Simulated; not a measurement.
# Ge2Mo6, r2SCAN +U with spin-orbit coupling: a self-consistent calculation at fixed positions

Program: an electronic-structure code (development build), plane waves with its own PAW datasets. The cell is a known structure type with other elements put in, at an estimated volume. It was generated, and needn't be a real material.

## Input

Lengths are in Å, energies in eV and positions fractional. Keys for the starting density, mixing and convergence are left out.

```yaml
crystal:
  lattice:
    - [4.9932, 0.0, 0.0]
    - [0.0, 4.9932, 0.0]
    - [0.0, 0.0, 4.9932]
  atoms:
    - { symbol: Ge, position: [0.0, 0.0, 0.0] }
    - { symbol: Ge, position: [0.5, 0.5, 0.5] }
    - { symbol: Mo, position: [0.25, 0.0, 0.5], spin: 2, spin_axis: [0.49151, 0.06509, -0.86844] }
    - { symbol: Mo, position: [0.5, 0.75, 0.0], spin: 2, spin_axis: [0.49151, 0.06509, -0.86844] }
    - { symbol: Mo, position: [0.75, 0.0, 0.5], spin: 2, spin_axis: [0.49151, 0.06509, -0.86844] }
    - { symbol: Mo, position: [0.5, 0.25, 0.0], spin: 2, spin_axis: [0.49151, 0.06509, -0.86844] }
    - { symbol: Mo, position: [0.0, 0.5, 0.75], spin: 2, spin_axis: [0.49151, 0.06509, -0.86844] }
    - { symbol: Mo, position: [0.0, 0.5, 0.25], spin: 2, spin_axis: [0.49151, 0.06509, -0.86844] }
kpoints:
  mp_grid: { grid: [4, 4, 4], shift: [0.5, 0.5, 0.5] }
magnetization:
  noncollinear: true
  spin_orbit: true
scf:
  occupations: { method: fermi_dirac }
hamiltonian:
  pseudopotentials: { kind: paw_fr }
  xc: r2scan
  hubbard:
    projectors: all-electron-ortho-atomic
    sites: [{ species: Mo, l: d, u: 4.17, j: 0.76 }]
basis:
  ecutwfc: 500
```

## Result

- Free energy: -38348.6244 eV per cell, -4793.5780 eV per atom (its zero depends on the PAW datasets)
- Energy extrapolated to zero smearing: -38348.5545 eV per cell
- Valence electrons: 112
- k-points at the start of the run: 64 (the crystal's symmetry wasn't imposed)
- Spin: spinor wavefunctions
- Total spin moment of the cell: about (0.0, 0.0, 0.0) μB

Electrons near each atom are the smooth valence density's integral over a sphere (radii in Å: Ge 1.40, Mo 1.40). The spheres may overlap, only waves up to 11 Å⁻¹ are summed, and the values aren't ionic charges. The spin moments are the program's own, under a smooth weight round each atom that overlaps its neighbours', so an atom can show some of a neighbour's spin and they needn't add up to the total.

| Atom | Electrons | Spin moment (x, y, z), μB |
|---|---|---|
| Ge 1 | 13.40 | 0.00, 0.00, 0.00 |
| Ge 2 | 13.40 | 0.00, 0.00, 0.00 |
| Mo 3 | 12.80 | 0.08, 0.01, -0.15 |
| Mo 4 | 12.80 | -0.09, -0.01, 0.14 |
| Mo 5 | 12.80 | -0.08, -0.01, 0.15 |
| Mo 6 | 12.80 | 0.09, 0.01, -0.14 |
| Mo 7 | 12.80 | -0.08, -0.01, 0.15 |
| Mo 8 | 12.80 | 0.08, 0.01, -0.15 |

Eigenvalues of the Hubbard occupation matrices (spin and orbital together):

- Mo 3 4d: 0.27 0.28 0.30 0.32 0.34 0.66 0.68 0.81 0.81 0.83
- Mo 4 4d: 0.27 0.29 0.31 0.32 0.34 0.66 0.68 0.81 0.81 0.83
- Mo 5 4d: 0.27 0.28 0.30 0.32 0.34 0.66 0.68 0.81 0.81 0.83
- Mo 6 4d: 0.27 0.29 0.31 0.32 0.34 0.66 0.68 0.81 0.81 0.83
- Mo 7 4d: 0.27 0.28 0.30 0.32 0.34 0.66 0.68 0.81 0.82 0.83
- Mo 8 4d: 0.27 0.28 0.30 0.32 0.34 0.66 0.68 0.81 0.82 0.83

Long-wave Fourier components of the smooth valence density, as its integral over the cell times exp(-iG·r), in electrons:

| h k l | d, Å | Re | Im |
|---|---|---|---|
| 0 1 1 | 3.531 | 3.10 | 0.00 |
| 0 1 -1 | 3.531 | 3.10 | 0.00 |
| 1 0 1 | 3.531 | 3.10 | 0.00 |
| 1 0 -1 | 3.531 | 3.10 | 0.00 |
| 1 1 0 | 3.531 | 3.10 | 0.00 |
| 1 -1 0 | 3.531 | 3.10 | 0.00 |
| 0 0 2 | 2.497 | 29.7 | 0.00 |
| 0 2 0 | 2.497 | 29.7 | 0.00 |
| 2 0 0 | 2.497 | 29.7 | 0.00 |
| 0 1 2 | 2.233 | 21.0 | 0.00 |
| 0 1 -2 | 2.233 | 21.0 | 0.00 |
| 0 2 1 | 2.233 | -21.0 | 0.00 |
| 0 2 -1 | 2.233 | -20.9 | 0.00 |
| 1 0 2 | 2.233 | -21.0 | 0.00 |

This state isn't known to be the ground state.
